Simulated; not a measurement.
# Ni2O4Ag4, a composed functional +U: a self-consistent calculation at fixed positions

Program: an electronic-structure code (development build), plane waves with its own PAW datasets. The cell is a crystal's, with a point defect. It was generated, and needn't be a real material.

## Input

Lengths are in Å, energies in eV and positions fractional. Keys for the starting density, mixing and convergence are left out.

```yaml
crystal:
  lattice:
    - [2.541661, 4.434611, 0.005032]
    - [2.518938, -1.465085, -0.020615]
    - [-0.790669, 1.436314, -8.011978]
  atoms:
    - { symbol: Ni, position: [0.980611, 0.976574, 0.980735] }
    - { symbol: O, position: [0.525911, 0.53115, 0.006311] }
    - { symbol: O, position: [0.192683, 0.438938, 0.852119] }
    - { symbol: O, position: [0.687723, 0.975306, 0.863758] }
    - { symbol: Ni, position: [0.296471, 0.047096, 0.136325] }
    - { symbol: O, position: [0.783012, 0.504481, 0.128594] }
    - { symbol: Ag, position: [0.39809, 0.84389, 0.658675] }
    - { symbol: Ag, position: [0.901885, 0.358952, 0.638509] }
    - { symbol: Ag, position: [0.135985, 0.60428, 0.329019] }
    - { symbol: Ag, position: [0.62275, 0.182426, 0.374206] }
kpoints:
  mp_grid: { grid: [4, 6, 3], shift: [0.5, 0.5, 0.5] }
magnetization:
  spin_polarized: false
scf:
  occupations: { method: cold, width: 0.2826 }
  lower_state_search: "off"
hamiltonian:
  pseudopotentials: { kind: paw }
  xc: { exchange: r2scan, correlation: pbesol }
  hubbard:
    projectors: atomic
    sites: [{ species: Ni, l: d, u: 4.44, j: 0.48 }]
basis:
  ecutwfc: 500
```

## Result

- Free energy: -44412.0346 eV per cell, -4441.2035 eV per atom (its zero depends on the PAW datasets)
- Energy extrapolated to zero smearing: -44412.0168 eV per cell
- Valence electrons: 136
- k-points at the start of the run: 36
- Spin: not polarised

Electrons near each atom are the smooth valence density's integral over a sphere (radii in Å: Ni 1.38, O 0.95, Ag 1.40). The spheres may overlap, only waves up to 11 Å⁻¹ are summed, and the values aren't ionic charges.

| Atom | Electrons |
|---|---|
| Ni 1 | 18.16 |
| O 2 | 5.40 |
| O 3 | 5.59 |
| O 4 | 5.54 |
| Ni 5 | 18.20 |
| O 6 | 5.51 |
| Ag 7 | 18.07 |
| Ag 8 | 18.08 |
| Ag 9 | 18.38 |
| Ag 10 | 18.08 |

Eigenvalues of the Hubbard occupation matrices (for one spin):

- Ni 1 3d: 0.63 0.72 0.99 0.99 1.00
- Ni 5 3d: 0.75 0.83 0.98 0.98 0.98

Long-wave Fourier components of the smooth valence density, as the integral over the cell of the density times exp(-iG·r), in electrons:

| h k l | d, Å | Re | Im |
|---|---|---|---|
| 0 0 1 | 8.023 | 3.07 | -6.05 |
| 1 0 0 | 5.084 | 6.19 | -8.72 |
| 1 0 1 | 4.511 | 0.11 | -3.41 |
| 1 0 -1 | 4.106 | 18.4 | -8.84 |
| 0 0 2 | 4.011 | -1.77 | -7.87 |
| 1 0 2 | 3.321 | -2.74 | 15.5 |
| 1 0 -2 | 3.001 | 16.7 | 8.32 |
| 0 1 0 | 2.874 | 12.3 | -5.01 |
| 0 1 -1 | 2.860 | 22.0 | 4.78 |
| 0 0 3 | 2.674 | 35.7 | -1.26 |
| 0 1 1 | 2.574 | 11.7 | 3.83 |
| 0 1 -2 | 2.544 | 9.22 | 3.41 |
| 2 0 0 | 2.542 | 1.53 | 3.96 |
| 1 -1 1 | 2.521 | 15.5 | -7.15 |

This state isn't known to be the ground state. Spin polarisation was switched off, and a magnetic state may lie much lower.
